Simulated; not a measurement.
# Rh2Si2Dy, PBE: a self-consistent calculation at fixed positions

Program: an electronic-structure code (development build), plane waves with its own PAW datasets. The cell is strained, with displaced atoms. It was generated, and needn't be a real material.

## Input

Lengths are in Å, energies in eV and positions fractional. Keys for the starting density, mixing and convergence are left out.

```yaml
crystal:
  lattice:
    - [-0.055634, 3.891343, 0.043198]
    - [3.95432, -0.055634, 0.028224]
    - [1.914495, 1.864517, -4.806455]
  atoms:
    - { symbol: Rh, position: [0.720161, 0.261576, 0.486782], spin: 1.0 }
    - { symbol: Rh, position: [0.23192, 0.75699, 0.477266], spin: 1.0 }
    - { symbol: Si, position: [0.385076, 0.453571, 0.213618] }
    - { symbol: Si, position: [0.650842, 0.603337, 0.720838] }
    - { symbol: Dy, position: [0.935047, 0.981004, 0.035924], spin: 5.0 }
kpoints:
  mp_grid: { grid: [5, 5, 4], shift: [0.5, 0.0, 0.5] }
magnetization:
  spin_polarized: true
scf:
  occupations: { method: methfessel_paxton, width: 0.0134 }
hamiltonian:
  pseudopotentials: { kind: paw }
  xc: pbe
basis:
  ecutwfc: 420
```

## Result

- Free energy: -24686.1477 eV per cell, -4937.2295 eV per atom (its zero depends on the PAW datasets)
- Energy extrapolated to zero smearing: -24686.1477 eV per cell
- Valence electrons: 62
- k-points at the start of the run: 50
- Spin: collinear
- Total spin moment of the cell: about 4.8 μB

Electrons near each atom are the smooth valence density's integral over a sphere (radii in Å: Rh 1.40, Si 1.40, Dy 1.40). The spheres may overlap, only waves up to 11 Å⁻¹ are summed, and the values aren't ionic charges. The spin moments are the program's own, from other spheres that don't overlap.

| Atom | Electrons | Spin moment, μB |
|---|---|---|
| Rh 1 | 16.89 | 0.02 |
| Rh 2 | 16.95 | 0.02 |
| Si 3 | 4.38 | -0.01 |
| Si 4 | 4.49 | 0.00 |
| Dy 5 | 18.01 | 4.69 |

Long-wave Fourier components of the smooth valence density, as its integral over the cell times exp(-iG·r), in electrons:

| h k l | d, Å | Re | Im |
|---|---|---|---|
| 0 0 1 | 4.841 | -12.0 | -6.81 |
| 0 1 0 | 3.679 | 10.8 | 2.30 |
| 0 1 1 | 3.641 | 13.7 | -1.47 |
| 1 0 0 | 3.637 | 9.89 | 5.80 |
| 1 0 1 | 3.581 | 11.5 | 2.40 |
| 1 -1 0 | 2.813 | -6.66 | -0.72 |
| 1 1 1 | 2.734 | -6.60 | -0.74 |
| 0 1 -1 | 2.518 | 10.5 | 3.55 |
| 1 0 -1 | 2.511 | 10.8 | 6.22 |
| 0 1 2 | 2.482 | 9.78 | -3.52 |
| 1 0 2 | 2.457 | 11.7 | -0.12 |
| 1 -1 -1 | 2.438 | 26.1 | 6.94 |
| 1 -1 1 | 2.426 | 27.3 | 6.26 |
| 0 0 2 | 2.420 | 25.3 | -1.14 |

This state isn't known to be the ground state. An open f shell has many self-consistent states, and a run often ends in a higher one.
